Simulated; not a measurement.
# CuZr7O16, PBE: a self-consistent calculation at fixed positions

Program: an electronic-structure code (development build), plane waves with its own PAW datasets. The cell is a crystal's, with a point defect. It was generated, and needn't be a real material.

## Input

Lengths are in Å, energies in eV and positions fractional. Keys for the starting density, mixing and convergence are left out.

```yaml
crystal:
  lattice:
    - [0.0, 5.0543449, 5.0543449]
    - [5.0543449, 0.0, 5.0543449]
    - [5.0543449, 5.0543449, 0.0]
  atoms:
    - { symbol: Cu, position: [0.0, 0.0, 0.0], spin: 2.0 }
    - { symbol: Zr, position: [0.0, 0.0, 0.5] }
    - { symbol: Zr, position: [0.0, 0.5, 0.0] }
    - { symbol: Zr, position: [0.0, 0.5, 0.5] }
    - { symbol: Zr, position: [0.5, 0.0, 0.0] }
    - { symbol: Zr, position: [0.5, 0.0, 0.5] }
    - { symbol: Zr, position: [0.5, 0.5, 0.0] }
    - { symbol: Zr, position: [0.5, 0.5, 0.5] }
    - { symbol: O, position: [0.127290551, 0.127290551, 0.127290551] }
    - { symbol: O, position: [0.127290551, 0.127290551, 0.618128348] }
    - { symbol: O, position: [0.127290551, 0.618128348, 0.127290551] }
    - { symbol: O, position: [0.125, 0.625, 0.625] }
    - { symbol: O, position: [0.618128348, 0.127290551, 0.127290551] }
    - { symbol: O, position: [0.625, 0.125, 0.625] }
    - { symbol: O, position: [0.625, 0.625, 0.125] }
    - { symbol: O, position: [0.625, 0.625, 0.625] }
    - { symbol: O, position: [0.375, 0.375, 0.375] }
    - { symbol: O, position: [0.375, 0.375, 0.875] }
    - { symbol: O, position: [0.375, 0.875, 0.375] }
    - { symbol: O, position: [0.381871652, 0.872709449, 0.872709449] }
    - { symbol: O, position: [0.875, 0.375, 0.375] }
    - { symbol: O, position: [0.872709449, 0.381871652, 0.872709449] }
    - { symbol: O, position: [0.872709449, 0.872709449, 0.381871652] }
    - { symbol: O, position: [0.872709449, 0.872709449, 0.872709449] }
kpoints:
  mp_grid: { grid: [3, 3, 3], shift: [0.0, 0.0, 0.0] }
magnetization:
  spin_polarized: true
scf:
  occupations: { method: fermi_dirac, width: 0.051 }
hamiltonian:
  pseudopotentials: { kind: paw }
  xc: pbe
basis:
  ecutwfc: 420
total_charge: -1
```

## Result

- Free energy: -45007.8508 eV per cell, -1875.3271 eV per atom (its zero depends on the PAW datasets)
- Energy extrapolated to zero smearing: -45007.8180 eV per cell
- Valence electrons: 200
- k-points at the start of the run: 4
- Spin: collinear
- Total spin moment of the cell: about 2.0 μB

Electrons near each atom are the smooth valence density's integral over a sphere (radii in Å: Cu 1.40, Zr 1.40, O 0.95). The spheres may overlap, only waves up to 11 Å⁻¹ are summed, and the values aren't ionic charges. The spin moments are the program's own, from other spheres that don't overlap.

| Atom | Electrons | Spin moment, μB |
|---|---|---|
| Cu 1 | 18.30 | 0.75 |
| Zr 2 | 10.31 | 0.00 |
| Zr 3 | 10.31 | 0.00 |
| Zr 4 | 10.31 | 0.00 |
| Zr 5 | 10.31 | 0.00 |
| Zr 6 | 10.31 | 0.00 |
| Zr 7 | 10.31 | 0.00 |
| Zr 8 | 10.32 | 0.01 |
| O 9 | 5.76 | 0.13 |
| O 10 | 5.76 | 0.13 |
| O 11 | 5.76 | 0.13 |
| O 12 | 5.82 | 0.02 |
| O 13 | 5.76 | 0.13 |
| O 14 | 5.82 | 0.02 |
| O 15 | 5.82 | 0.02 |
| O 16 | 5.82 | 0.02 |
| O 17 | 5.82 | 0.02 |
| O 18 | 5.82 | 0.02 |
| O 19 | 5.82 | 0.02 |
| O 20 | 5.76 | 0.13 |
| O 21 | 5.82 | 0.02 |
| O 22 | 5.76 | 0.13 |
| O 23 | 5.76 | 0.13 |
| O 24 | 5.76 | 0.13 |

Long-wave Fourier components of the smooth valence density, as its integral over the cell times exp(-iG·r), in electrons:

| h k l | d, Å | Re | Im |
|---|---|---|---|
| 0 0 1 | 5.836 | 7.25 | 0.00 |
| 0 1 0 | 5.836 | 7.25 | 0.00 |
| 1 0 0 | 5.836 | 7.25 | 0.00 |
| 1 1 1 | 5.836 | 7.25 | 0.00 |
| 0 1 1 | 5.054 | 6.81 | 0.00 |
| 1 0 1 | 5.054 | 6.81 | 0.00 |
| 1 1 0 | 5.054 | 6.81 | 0.00 |
| 0 1 -1 | 3.574 | 8.48 | 0.00 |
| 1 0 -1 | 3.574 | 8.48 | 0.00 |
| 1 1 2 | 3.574 | 8.48 | 0.00 |
| 1 2 1 | 3.574 | 8.48 | 0.00 |
| 1 -1 0 | 3.574 | 8.48 | 0.00 |
| 2 1 1 | 3.574 | 8.48 | 0.00 |
| 0 1 2 | 3.048 | 8.41 | 0.00 |

This state isn't known to be the ground state.
